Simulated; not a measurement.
# Au2Ba2Te6Y2, PBE: a self-consistent calculation at fixed positions

Program: an electronic-structure code (development build), plane waves with its own PAW datasets. The cell is a known structure type with other elements put in, then strained and with its atoms displaced. It was generated, and needn't be a real material.

## Input

Lengths are in Å, energies in eV and positions fractional. Keys for the starting density, mixing and convergence are left out.

```yaml
crystal:
  lattice:
    - [4.410313, 0.004861, -0.007045]
    - [2.197035, -7.414651, 0.018489]
    - [0.018067, 0.033788, -11.309334]
  atoms:
    - { symbol: Au, position: [0.441599, 0.051744, 0.731448] }
    - { symbol: Au, position: [0.522267, 0.940706, 0.270129] }
    - { symbol: Ba, position: [0.77599, 0.521679, 0.738217] }
    - { symbol: Ba, position: [0.275286, 0.500198, 0.254489] }
    - { symbol: Te, position: [0.324892, 0.231634, 0.947901] }
    - { symbol: Te, position: [0.706472, 0.723476, 0.417036] }
    - { symbol: Te, position: [0.613371, 0.75467, 0.050511] }
    - { symbol: Te, position: [0.374848, 0.2867, 0.540279] }
    - { symbol: "Y", position: [0.999545, 0.00287, 0.999722] }
    - { symbol: "Y", position: [0.933607, 0.010147, 0.503461] }
    - { symbol: Te, position: [0.110555, 0.855442, 0.7344] }
    - { symbol: Te, position: [0.902636, 0.173192, 0.253327] }
kpoints:
  mp_grid: { grid: [4, 3, 2], shift: [0.0, 0.5, 0.5] }
magnetization:
  spin_polarized: false
scf:
  occupations: { method: fermi_dirac }
  lower_state_search: "off"
hamiltonian:
  pseudopotentials: { kind: paw }
  xc: pbe
basis:
  ecutwfc: 420
```

## Result

- Free energy: -87786.6558 eV per cell, -7315.5547 eV per atom (its zero depends on the PAW datasets)
- Energy extrapolated to zero smearing: -87786.6551 eV per cell
- Valence electrons: 176
- k-points at the start of the run: 12
- Spin: not polarised

Electrons near each atom are the smooth valence density's integral over a sphere (radii in Å: Au 1.40, Ba 1.40, Te 1.40, Y 1.40). The spheres may overlap, only waves up to 11 Å⁻¹ are summed, and the values aren't ionic charges.

| Atom | Electrons |
|---|---|
| Au 1 | 18.03 |
| Au 2 | 18.07 |
| Ba 3 | 7.34 |
| Ba 4 | 7.39 |
| Te 5 | 14.31 |
| Te 6 | 14.45 |
| Te 7 | 14.25 |
| Te 8 | 14.24 |
| Y 9 | 8.97 |
| Y 10 | 8.93 |
| Te 11 | 14.44 |
| Te 12 | 14.27 |

Long-wave Fourier components of the smooth valence density, as its integral over the cell times exp(-iG·r), in electrons:

| h k l | d, Å | Re | Im |
|---|---|---|---|
| 0 0 1 | 11.309 | -6.21 | -3.54 |
| 0 1 0 | 7.417 | 47.5 | -0.02 |
| 0 1 -1 | 6.219 | -3.26 | -2.72 |
| 0 1 1 | 6.185 | 9.17 | 4.13 |
| 0 0 2 | 5.655 | -15.0 | 2.62 |
| 0 1 -2 | 4.510 | -14.8 | -4.26 |
| 0 1 2 | 4.484 | -18.0 | -5.34 |
| 1 0 0 | 4.230 | -21.8 | -0.88 |
| 1 1 0 | 4.225 | -30.1 | -3.98 |
| 1 0 1 | 3.968 | 24.4 | -3.95 |
| 1 1 1 | 3.959 | -9.64 | -10.5 |
| 1 1 -1 | 3.956 | 9.34 | -12.5 |
| 1 0 -1 | 3.956 | -24.2 | -8.89 |
| 0 0 3 | 3.770 | 20.0 | -2.34 |

This state isn't known to be the ground state.
